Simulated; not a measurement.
# C4Pt2Rb4, r2SCAN: a self-consistent calculation at fixed positions

Program: an electronic-structure code (development build), plane waves with its own PAW datasets. The cell is a known structure type with other elements put in, at an estimated volume, with no exact symmetry. It was generated, and needn't be a real material.

## Input

Lengths are in Å, energies in eV and positions fractional. Keys for the starting density, mixing and convergence are left out.

```yaml
crystal:
  lattice:
    - [5.36534414, -0.00101745, 0.00225979]
    - [-2.68135428, 4.64883512, 5.21721073]
    - [2.68575191, -4.65203441, 5.22231799]
  atoms:
    - { symbol: C, position: [0.993412, 0.188484, 0.187617] }
    - { symbol: C, position: [0.004889, 0.688236, 0.690623] }
    - { symbol: C, position: [0.996234, 0.302943, 0.311565] }
    - { symbol: C, position: [0.00565, 0.814939, 0.812403] }
    - { symbol: Pt, position: [0.989943, 0.000347, 0.007302] }
    - { symbol: Pt, position: [0.001823, 0.503416, 0.497209] }
    - { symbol: Rb, position: [0.329283, 0.966061, 0.300797] }
    - { symbol: Rb, position: [0.338229, 0.470391, 0.803017] }
    - { symbol: Rb, position: [0.660155, 0.525247, 0.187867] }
    - { symbol: Rb, position: [0.667034, 0.026979, 0.698029] }
kpoints:
  mp_grid: { grid: [4, 3, 3], shift: [0.5, 0.5, 0.5] }
magnetization:
  spin_polarized: false
scf:
  occupations: { method: fermi_dirac }
  lower_state_search: "off"
hamiltonian:
  pseudopotentials: { kind: paw }
  xc: r2scan
basis:
  ecutwfc: 500
```

## Result

- Free energy: -39193.7009 eV per cell, -3919.3701 eV per atom (its zero depends on the PAW datasets)
- Energy extrapolated to zero smearing: -39193.7004 eV per cell
- Valence electrons: 88
- k-points at the start of the run: 18
- Spin: not polarised

Electrons near each atom are the smooth valence density's integral over a sphere (radii in Å: C 1.06, Pt 1.40, Rb 1.40). The spheres may overlap, only waves up to 11 Å⁻¹ are summed, and the values aren't ionic charges.

| Atom | Electrons |
|---|---|
| C 1 | 4.44 |
| C 2 | 4.26 |
| C 3 | 4.35 |
| C 4 | 4.25 |
| Pt 5 | 17.37 |
| Pt 6 | 17.27 |
| Rb 7 | 7.48 |
| Rb 8 | 7.48 |
| Rb 9 | 7.48 |
| Rb 10 | 7.48 |

Long-wave Fourier components of the smooth valence density, as the integral over the cell of the density times exp(-iG·r), in electrons:

| h k l | d, Å | Re | Im |
|---|---|---|---|
| 0 0 1 | 6.946 | 0.60 | -0.90 |
| 0 1 0 | 6.942 | 0.20 | 0.34 |
| 0 1 1 | 5.220 | 16.4 | -0.99 |
| 1 0 1 | 4.774 | -0.39 | 0.32 |
| 1 -1 0 | 4.770 | 0.08 | 0.94 |
| 0 1 -1 | 4.650 | 29.8 | 0.21 |
| 1 -1 1 | 4.648 | 30.1 | 0.46 |
| 1 0 0 | 4.647 | 29.6 | 0.65 |
| 0 0 2 | 3.473 | 1.46 | -1.12 |
| 1 0 2 | 3.473 | 35.4 | 0.76 |
| 1 1 1 | 3.471 | 1.66 | -0.68 |
| 0 2 0 | 3.471 | 35.2 | -0.07 |
| 1 -1 -1 | 3.470 | 35.1 | 0.85 |
| 1 -2 0 | 3.470 | 1.18 | 1.78 |

This state isn't known to be the ground state.
